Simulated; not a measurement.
# PdCo5B4Ce2, PBE: a self-consistent calculation at fixed positions

Program: an electronic-structure code (development build), plane waves with its own PAW datasets. The cell is a crystal's, with a point defect. It was generated, and needn't be a real material.

## Input

Lengths are in Å, energies in eV and positions fractional. Keys for the starting density, mixing and convergence are left out.

```yaml
crystal:
  lattice:
    - [2.559428, 4.36446, 0.028361]
    - [-2.574122, 4.392601, 3.099908]
    - [2.59673, -4.366339, 3.08085]
  atoms:
    - { symbol: Pd, position: [0.506559, 0.499676, 0.998821] }
    - { symbol: Co, position: [0.494537, 0.993771, 0.501409] }
    - { symbol: Co, position: [0.503519, 0.25748, 0.257141] }
    - { symbol: Co, position: [0.51142, 0.748596, 0.739899] }
    - { symbol: Co, position: [0.995526, 0.490745, 0.990421] }
    - { symbol: Co, position: [0.010269, 0.996179, 0.506015] }
    - { symbol: B, position: [0.32008, 0.669259, 0.334114] }
    - { symbol: B, position: [0.335562, 0.153888, 0.819943] }
    - { symbol: B, position: [0.666635, 0.829678, 0.163284] }
    - { symbol: B, position: [0.680668, 0.334361, 0.688205] }
    - { symbol: Ce, position: [0.977515, 0.00293, 0.995501] }
    - { symbol: Ce, position: [0.993222, 0.50091, 0.501511] }
kpoints:
  mp_grid: { grid: [4, 4, 4], shift: [0.5, 0.0, 0.0] }
magnetization:
  spin_polarized: false
scf:
  occupations: { method: fermi_dirac }
  lower_state_search: "off"
hamiltonian:
  pseudopotentials: { kind: paw }
  xc: pbe
basis:
  ecutwfc: 420
```

## Result

- Free energy: -46383.2026 eV per cell, -3865.2669 eV per atom (its zero depends on the PAW datasets)
- Energy extrapolated to zero smearing: -46383.0487 eV per cell
- Valence electrons: 139
- k-points at the start of the run: 32
- Spin: not polarised

Electrons near each atom are the smooth valence density's integral over a sphere (radii in Å: Pd 1.40, Co 1.39, B 1.15, Ce 1.40). The spheres may overlap, only waves up to 11 Å⁻¹ are summed, and the values aren't ionic charges.

| Atom | Electrons |
|---|---|
| Pd 1 | 18.03 |
| Co 2 | 17.28 |
| Co 3 | 17.11 |
| Co 4 | 17.31 |
| Co 5 | 17.34 |
| Co 6 | 17.29 |
| B 7 | 2.97 |
| B 8 | 2.99 |
| B 9 | 2.91 |
| B 10 | 3.07 |
| Ce 11 | 9.53 |
| Ce 12 | 9.52 |

Long-wave Fourier components of the smooth valence density, as its integral over the cell times exp(-iG·r), in electrons:

| h k l | d, Å | Re | Im |
|---|---|---|---|
| 0 0 1 | 5.080 | -1.47 | 2.31 |
| 0 1 0 | 5.070 | -0.77 | 0.11 |
| 0 1 -1 | 4.446 | -18.6 | -2.82 |
| 1 0 0 | 4.423 | -18.1 | 2.36 |
| 1 1 -1 | 4.372 | -18.7 | 3.36 |
| 1 1 0 | 3.936 | -0.30 | -3.05 |
| 1 0 -1 | 3.894 | 2.64 | 1.98 |
| 0 1 1 | 3.090 | -60.3 | -1.55 |
| 1 0 1 | 2.964 | 1.46 | 3.90 |
| 1 -1 0 | 2.942 | -0.17 | -0.82 |
| 1 2 -1 | 2.930 | 0.37 | 3.05 |
| 1 1 -2 | 2.916 | 1.52 | -1.36 |
| 0 1 -2 | 2.674 | -0.67 | 2.92 |
| 0 2 -1 | 2.670 | -1.31 | -1.66 |

This state isn't known to be the ground state.
